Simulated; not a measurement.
# Ca3Sn9, a composed functional: a self-consistent calculation at fixed positions

Program: an electronic-structure code (development build), plane waves with its own PAW datasets. The cell is a slab in vacuum. It was generated, and needn't be a real material.

## Input

Lengths are in Å, energies in eV and positions fractional. Keys for the starting density, mixing and convergence are left out.

```yaml
crystal:
  lattice:
    - [4.832295, 0.0, 0.0]
    - [-0.010723, -4.943532, 0.0]
    - [0.0, 0.0, 29.19023356]
  atoms:
    - { symbol: Ca, position: [0.017672, 0.006188, 0.37730142] }
    - { symbol: Ca, position: [0.046957, 0.984568, 0.53780503] }
    - { symbol: Ca, position: [0.061167, 0.991514, 0.70518383] }
    - { symbol: Sn, position: [0.503459, 0.989118, 0.29119329] }
    - { symbol: Sn, position: [0.532728, 0.998154, 0.45595204] }
    - { symbol: Sn, position: [0.559695, 0.015624, 0.62711031] }
    - { symbol: Sn, position: [0.007045, 0.512965, 0.29235717] }
    - { symbol: Sn, position: [0.012857, 0.496469, 0.45592744] }
    - { symbol: Sn, position: [0.066544, 0.494349, 0.6243486] }
    - { symbol: Sn, position: [0.518059, 0.492623, 0.37564842] }
    - { symbol: Sn, position: [0.523696, 0.496179, 0.54115129] }
    - { symbol: Sn, position: [0.562415, 0.502403, 0.70880672] }
kpoints:
  mp_grid: { grid: [4, 4, 1], shift: [0.0, 0.5, 0.0] }
magnetization:
  spin_polarized: false
scf:
  occupations: { method: fermi_dirac }
  lower_state_search: "off"
hamiltonian:
  pseudopotentials: { kind: paw }
  xc: { exchange: slater, correlation: pbe }
efield:
  axis: 3
  dipole_correction: true
basis:
  ecutwfc: 420
```

## Result

- Free energy: -57660.0099 eV per cell, -4805.0008 eV per atom (its zero depends on the PAW datasets)
- Energy extrapolated to zero smearing: -57659.9109 eV per cell
- Valence electrons: 156
- k-points at the start of the run: 8
- Spin: not polarised

Electrons near each atom are the smooth valence density's integral over a sphere (radii in Å: Ca 1.40, Sn 1.40). The spheres may overlap, only waves up to 11 Å⁻¹ are summed, and the values aren't ionic charges.

| Atom | Electrons |
|---|---|
| Ca 1 | 8.42 |
| Ca 2 | 8.39 |
| Ca 3 | 8.36 |
| Sn 4 | 12.02 |
| Sn 5 | 12.11 |
| Sn 6 | 12.10 |
| Sn 7 | 12.03 |
| Sn 8 | 12.11 |
| Sn 9 | 12.09 |
| Sn 10 | 12.11 |
| Sn 11 | 12.09 |
| Sn 12 | 12.10 |

Long-wave Fourier components of the smooth valence density, as its integral over the cell times exp(-iG·r), in electrons:

| h k l | d, Å | Re | Im |
|---|---|---|---|
| 0 0 1 | 29.190 | -99.9 | -2.55 |
| 0 0 2 | 14.595 | 0.19 | 0.92 |
| 0 0 3 | 9.730 | 34.9 | 0.98 |
| 0 0 4 | 7.298 | -1.09 | 2.74 |
| 0 0 5 | 5.838 | -22.0 | -9.34 |
| 0 1 0 | 4.944 | -10.6 | 0.29 |
| 0 1 1 | 4.874 | 8.04 | -1.38 |
| 0 1 -1 | 4.874 | 5.27 | 2.72 |
| 0 0 6 | 4.865 | 0.00 | 10.2 |
| 1 0 0 | 4.832 | -10.4 | 1.95 |
| 1 0 1 | 4.767 | 5.60 | -3.04 |
| 1 0 -1 | 4.767 | 6.84 | 1.27 |
| 0 1 2 | 4.682 | -0.78 | -1.65 |
| 0 1 -2 | 4.682 | 1.02 | -1.42 |

This state isn't known to be the ground state.
